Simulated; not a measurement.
# Li5O5Sb, RPBE: a self-consistent calculation at fixed positions

Program: an electronic-structure code (development build), plane waves with its own PAW datasets. The cell is a slab in vacuum. It was generated, and needn't be a real material.

## Input

Lengths are in Å, energies in eV and positions fractional. Keys for the starting density, mixing and convergence are left out.

```yaml
crystal:
  lattice:
    - [5.946906, 0.0, 0.0]
    - [0.103431, 4.027175, 0.0]
    - [0.0, 0.0, 20.46401331]
  atoms:
    - { symbol: Li, position: [0.968148, 0.965955, 0.49264435] }
    - { symbol: Li, position: [0.247618, 0.395193, 0.44508361] }
    - { symbol: O, position: [0.233706, 0.911453, 0.4153633] }
    - { symbol: O, position: [0.015373, 0.448141, 0.51718659] }
    - { symbol: Sb, position: [0.263877, 0.469178, 0.57954947] }
    - { symbol: O, position: [0.747105, 0.949173, 0.41874893] }
    - { symbol: O, position: [0.4734, 0.449129, 0.51021989] }
    - { symbol: Li, position: [0.762877, 0.418739, 0.57845019] }
    - { symbol: Li, position: [0.494989, 0.936152, 0.47906898] }
    - { symbol: Li, position: [0.75065, 0.476468, 0.44361866] }
    - { symbol: O, position: [0.270553, 0.952312, 0.58463671] }
kpoints:
  mp_grid: { grid: [3, 5, 1], shift: [0.0, 0.5, 0.0] }
magnetization:
  spin_polarized: false
scf:
  occupations: { method: fermi_dirac }
  lower_state_search: "off"
hamiltonian:
  pseudopotentials: { kind: paw }
  xc: rpbe
efield:
  axis: 3
  dipole_correction: true
  amplitude: -0.2
basis:
  ecutwfc: 420
```

## Result

- Free energy: -10366.7536 eV per cell, -942.4321 eV per atom (its zero depends on the PAW datasets)
- Energy extrapolated to zero smearing: -10366.6301 eV per cell
- Valence electrons: 60
- k-points at the start of the run: 8
- Spin: not polarised

Electrons near each atom are the smooth valence density's integral over a sphere (radii in Å: Li 1.40, O 0.95, Sb 1.40). The spheres may overlap, only waves up to 11 Å⁻¹ are summed, and the values aren't ionic charges.

| Atom | Electrons |
|---|---|
| Li 1 | 3.17 |
| Li 2 | 3.40 |
| O 3 | 5.38 |
| O 4 | 5.75 |
| Sb 5 | 13.80 |
| O 6 | 5.44 |
| O 7 | 5.78 |
| Li 8 | 2.76 |
| Li 9 | 3.36 |
| Li 10 | 3.04 |
| O 11 | 5.72 |

Long-wave Fourier components of the smooth valence density, as its integral over the cell times exp(-iG·r), in electrons:

| h k l | d, Å | Re | Im |
|---|---|---|---|
| 0 0 1 | 20.464 | -54.3 | 3.92 |
| 0 0 2 | 10.232 | 39.2 | -6.45 |
| 0 0 3 | 6.821 | -19.7 | 6.92 |
| 1 0 0 | 5.945 | -1.13 | -17.1 |
| 1 0 1 | 5.709 | 8.92 | 14.1 |
| 1 0 -1 | 5.709 | -6.98 | 15.4 |
| 1 0 2 | 5.140 | -14.0 | -7.67 |
| 1 0 -2 | 5.140 | 12.9 | -9.55 |
| 0 0 4 | 5.116 | 1.45 | -5.55 |
| 1 0 3 | 4.482 | 15.0 | 0.15 |
| 1 0 -3 | 4.482 | -14.9 | 1.65 |
| 0 0 5 | 4.093 | 11.1 | 3.13 |
| 0 1 0 | 4.027 | -7.53 | -0.77 |
| 0 1 1 | 3.951 | 10.4 | -6.83 |

This state isn't known to be the ground state.
